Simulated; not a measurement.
# LuB2, PBE: a self-consistent calculation at fixed positions

Program: an electronic-structure code (development build), plane waves with its own PAW datasets. The cell is a known structure type with other elements put in, then strained and with its atoms displaced. It was generated, and needn't be a real material.

## Input

Lengths are in Å, energies in eV and positions fractional. Keys for the starting density, mixing and convergence are left out.

```yaml
crystal:
  lattice:
    - [1.83569, 2.952508, 0.09393]
    - [-1.625716, 2.831279, -0.029493]
    - [0.13154, 0.03965, 3.61987]
  atoms:
    - { symbol: Lu, position: [0.024917, 0.003839, 0.934952] }
    - { symbol: B, position: [0.332426, 0.369008, 0.478251] }
    - { symbol: B, position: [0.715424, 0.641844, 0.421577] }
kpoints:
  mp_grid: { grid: [6, 6, 5], shift: [0.0, 0.5, 0.0] }
magnetization:
  spin_polarized: false
scf:
  occupations: { method: fermi_dirac }
  lower_state_search: "off"
hamiltonian:
  pseudopotentials: { kind: paw }
  xc: pbe
basis:
  ecutwfc: 420
```

## Result

- Free energy: -15045.5587 eV per cell, -5015.1862 eV per atom (its zero depends on the PAW datasets)
- Energy extrapolated to zero smearing: -15045.5452 eV per cell
- Valence electrons: 31
- k-points at the start of the run: 90
- Spin: not polarised

Electrons near each atom are the smooth valence density's integral over a sphere (radii in Å: Lu 1.40, B 1.15). The spheres may overlap, only waves up to 11 Å⁻¹ are summed, and the values aren't ionic charges.

| Atom | Electrons |
|---|---|
| Lu 1 | 23.14 |
| B 2 | 2.87 |
| B 3 | 2.85 |

Long-wave Fourier components of the smooth valence density, as the integral over the cell of the density times exp(-iG·r), in electrons:

| h k l | d, Å | Re | Im |
|---|---|---|---|
| 0 0 1 | 3.612 | 14.1 | 6.49 |
| 1 0 0 | 3.056 | 16.1 | -2.56 |
| 1 1 0 | 2.886 | 15.3 | -2.79 |
| 0 1 0 | 2.873 | 15.0 | -0.34 |
| 1 0 1 | 2.421 | 15.4 | 3.88 |
| 0 1 -1 | 2.305 | 13.7 | -6.26 |
| 1 1 1 | 2.275 | 14.2 | 3.24 |
| 1 0 -1 | 2.254 | 12.0 | -7.59 |
| 1 1 -1 | 2.235 | 12.4 | -8.16 |
| 0 1 1 | 2.196 | 13.7 | 5.42 |
| 0 0 2 | 1.806 | 7.99 | 8.37 |
| 2 1 0 | 1.733 | 10.3 | -3.62 |
| 1 -1 0 | 1.724 | 10.8 | -1.42 |
| 1 2 0 | 1.632 | 9.73 | -2.03 |

This state isn't known to be the ground state.
